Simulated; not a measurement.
# GeAs, a composed functional: a self-consistent calculation at fixed positions

Program: an electronic-structure code (development build), plane waves with its own PAW datasets. The cell is a known structure type with other elements put in, at an estimated volume. It was generated, and needn't be a real material.

## Input

Lengths are in Å, energies in eV and positions fractional. Keys for the starting density, mixing and convergence are left out.

```yaml
crystal:
  lattice:
    - [0.0, 2.654686, 2.654686]
    - [2.654686, 0.0, 2.654686]
    - [2.654686, 2.654686, 0.0]
  atoms:
    - { symbol: Ge, position: [0.0, 0.0, 0.0] }
    - { symbol: As, position: [0.5, 0.5, 0.5] }
kpoints:
  mp_grid: { grid: [6, 6, 6], shift: [0.0, 0.0, 0.0] }
magnetization:
  spin_polarized: false
scf:
  occupations: { method: methfessel_paxton, width: 0.1074 }
  lower_state_search: "off"
hamiltonian:
  pseudopotentials: { kind: paw }
  xc: { exchange: r2scan, correlation: pbe }
basis:
  ecutwfc: 500
```

## Result

- Free energy: -9166.0184 eV per cell, -4583.0092 eV per atom (its zero depends on the PAW datasets)
- Energy extrapolated to zero smearing: -9166.0173 eV per cell
- Valence electrons: 29
- k-points at the start of the run: 16
- Spin: not polarised

Electrons near each atom are the smooth valence density's integral over a sphere (radii in Å: Ge 1.40, As 1.40). The spheres may overlap, only waves up to 11 Å⁻¹ are summed, and the values aren't ionic charges.

| Atom | Electrons |
|---|---|
| Ge 1 | 12.95 |
| As 2 | 14.20 |

Long-wave Fourier components of the smooth valence density, as the integral over the cell of the density times exp(-iG·r), in electrons:

| h k l | d, Å | Re | Im |
|---|---|---|---|
| 0 0 1 | 3.065 | -0.46 | 0.00 |
| 0 1 0 | 3.065 | -0.46 | 0.00 |
| 1 0 0 | 3.065 | -0.46 | 0.00 |
| 1 1 1 | 3.065 | -0.46 | 0.00 |
| 0 1 1 | 2.655 | 18.1 | 0.00 |
| 1 0 1 | 2.655 | 18.1 | 0.00 |
| 1 1 0 | 2.655 | 18.1 | 0.00 |
| 0 1 -1 | 1.877 | 13.5 | 0.00 |
| 1 0 -1 | 1.877 | 13.5 | 0.00 |
| 1 1 2 | 1.877 | 13.5 | 0.00 |
| 1 2 1 | 1.877 | 13.5 | 0.00 |
| 1 -1 0 | 1.877 | 13.5 | 0.00 |
| 2 1 1 | 1.877 | 13.5 | 0.00 |
| 0 1 2 | 1.601 | 0.49 | 0.00 |

This state isn't known to be the ground state.
